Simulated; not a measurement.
# Pd, PBE: a self-consistent calculation at fixed positions

Program: an electronic-structure code (development build), plane waves with its own PAW datasets. The system is an isolated atom, molecule or cluster in a periodic box.

## Input

Lengths are in Å, energies in eV and positions fractional. Keys for the starting density, mixing and convergence are left out.

```yaml
crystal:
  lattice:
    - [7.960756, 0.0, 0.0]
    - [0.0, 6.953029, 0.0]
    - [0.0, 0.0, 6.013538]
  atoms:
    - { symbol: Pd, position: [0.292928, 0.947745, 0.623158] }
kpoints:
  mp_grid: { grid: [1, 1, 1], shift: [0.0, 0.0, 0.0] }
magnetization:
  spin_polarized: false
scf:
  occupations: { method: fermi_dirac }
  lower_state_search: "off"
hamiltonian:
  pseudopotentials: { kind: paw }
  xc: pbe
basis:
  ecutwfc: 420
```

## Result

- Free energy: -6969.2015 eV per cell, -6969.2015 eV per atom (its zero depends on the PAW datasets)
- Energy extrapolated to zero smearing: -6969.1434 eV per cell
- Valence electrons: 18
- k-points at the start of the run: 1
- Spin: not polarised

Electrons near each atom are the smooth valence density's integral over a sphere (radii in Å: Pd 1.40). The spheres may overlap, only waves up to 11 Å⁻¹ are summed, and the values aren't ionic charges.

| Atom | Electrons |
|---|---|
| Pd 1 | 16.96 |

Long-wave Fourier components of the smooth valence density, as its integral over the cell times exp(-iG·r), in electrons:

| h k l | d, Å | Re | Im |
|---|---|---|---|
| 1 0 0 | 7.961 | -4.49 | -16.2 |
| 0 1 0 | 6.953 | 15.6 | 5.32 |
| 0 0 1 | 6.013 | -11.4 | 11.2 |
| 1 1 0 | 5.237 | 0.91 | -15.5 |
| 1 -1 0 | 5.237 | -8.72 | -12.8 |
| 1 0 1 | 4.798 | 13.0 | 7.57 |
| 1 0 -1 | 4.798 | -7.27 | 13.2 |
| 0 1 1 | 4.548 | -13.3 | 6.37 |
| 0 1 -1 | 4.548 | -6.68 | -13.2 |
| 2 0 0 | 3.980 | -12.0 | 7.20 |
| 1 1 1 | 3.949 | 9.14 | 10.5 |
| 1 1 -1 | 3.949 | -10.3 | 9.38 |
| 1 -1 1 | 3.949 | 13.7 | 2.75 |
| 1 -1 -1 | 3.949 | -2.44 | 13.7 |

This state isn't known to be the ground state.
